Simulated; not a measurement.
# Ca11S12, PBE: a self-consistent calculation at fixed positions

Program: an electronic-structure code (development build), plane waves with its own PAW datasets. The cell is a crystal's, with a point defect. It was generated, and needn't be a real material.

## Input

Lengths are in Å, energies in eV and positions fractional. Keys for the starting density, mixing and convergence are left out.

```yaml
crystal:
  lattice:
    - [0.0, 5.73668209, 5.73668209]
    - [5.73668209, 0.0, 5.73668209]
    - [8.60502313, 8.60502313, 0.0]
  atoms:
    - { symbol: Ca, position: [0.0, 0.0, 0.333333333] }
    - { symbol: Ca, position: [0.0, 0.0, 0.666666667] }
    - { symbol: Ca, position: [0.0, 0.5, 0.0] }
    - { symbol: Ca, position: [0.0, 0.5, 0.333333333] }
    - { symbol: Ca, position: [0.0, 0.5, 0.666666667] }
    - { symbol: Ca, position: [0.5, 0.0, 0.0] }
    - { symbol: Ca, position: [0.5, 0.0, 0.333333333] }
    - { symbol: Ca, position: [0.5, 0.0, 0.666666667] }
    - { symbol: Ca, position: [0.5, 0.5, 0.0] }
    - { symbol: Ca, position: [0.5, 0.5, 0.333333333] }
    - { symbol: Ca, position: [0.5, 0.5, 0.666666667] }
    - { symbol: S, position: [0.25, 0.25, 0.166666667] }
    - { symbol: S, position: [0.25, 0.25, 0.5] }
    - { symbol: S, position: [0.25, 0.25, 0.833333333], spin: 0.1667 }
    - { symbol: S, position: [0.25, 0.75, 0.166666667], spin: 0.1667 }
    - { symbol: S, position: [0.25, 0.75, 0.5] }
    - { symbol: S, position: [0.25, 0.75, 0.833333333], spin: 0.1667 }
    - { symbol: S, position: [0.75, 0.25, 0.166666667], spin: 0.1667 }
    - { symbol: S, position: [0.75, 0.25, 0.5] }
    - { symbol: S, position: [0.75, 0.25, 0.833333333], spin: 0.1667 }
    - { symbol: S, position: [0.75, 0.75, 0.166666667], spin: 0.1667 }
    - { symbol: S, position: [0.75, 0.75, 0.5] }
    - { symbol: S, position: [0.75, 0.75, 0.833333333] }
kpoints:
  mp_grid: { grid: [3, 3, 2], shift: [0.5, 0.5, 0.0] }
magnetization:
  spin_polarized: true
scf:
  occupations: { method: fermi_dirac, width: 0.0145 }
hamiltonian:
  pseudopotentials: { kind: paw }
  xc: pbe
basis:
  ecutwfc: 420
total_charge: -1
```

## Result

- Free energy: -30849.7669 eV per cell, -1341.2942 eV per atom (its zero depends on the PAW datasets)
- Energy extrapolated to zero smearing: -30849.7633 eV per cell
- Valence electrons: 183
- k-points at the start of the run: 8
- Spin: collinear, with every site's spin moment under 0.01 μB

Electrons near each atom are the smooth valence density's integral over a sphere (radii in Å: Ca 1.40, S 1.32). The spheres may overlap, only waves up to 11 Å⁻¹ are summed, and the values aren't ionic charges.

| Atom | Electrons |
|---|---|
| Ca 1 | 8.45 |
| Ca 2 | 8.45 |
| Ca 3 | 8.44 |
| Ca 4 | 8.45 |
| Ca 5 | 8.45 |
| Ca 6 | 8.44 |
| Ca 7 | 8.45 |
| Ca 8 | 8.45 |
| Ca 9 | 8.44 |
| Ca 10 | 8.47 |
| Ca 11 | 8.47 |
| S 12 | 5.39 |
| S 13 | 5.39 |
| S 14 | 5.32 |
| S 15 | 5.32 |
| S 16 | 5.39 |
| S 17 | 5.32 |
| S 18 | 5.32 |
| S 19 | 5.39 |
| S 20 | 5.32 |
| S 21 | 5.32 |
| S 22 | 5.39 |
| S 23 | 5.39 |

Long-wave Fourier components of the smooth valence density, as its integral over the cell times exp(-iG·r), in electrons:

| h k l | d, Å | Re | Im |
|---|---|---|---|
| 0 0 1 | 9.936 | -9.10 | 0.00 |
| 1 1 1 | 7.026 | -8.56 | 0.00 |
| 0 1 0 | 6.624 | -8.47 | 0.00 |
| 1 0 0 | 6.624 | -8.47 | 0.00 |
| 0 1 1 | 6.624 | -8.34 | 0.00 |
| 1 0 1 | 6.624 | -8.34 | 0.00 |
| 1 1 0 | 5.737 | -7.91 | 0.00 |
| 1 1 2 | 5.737 | -8.10 | 0.00 |
| 0 0 2 | 4.968 | -7.78 | 0.00 |
| 0 1 -1 | 4.820 | -7.52 | 0.00 |
| 1 0 -1 | 4.820 | -7.52 | 0.00 |
| 0 1 2 | 4.820 | -7.33 | 0.00 |
| 1 0 2 | 4.820 | -7.33 | 0.00 |
| 1 -1 0 | 4.056 | -6.80 | 0.00 |

This state isn't known to be the ground state.
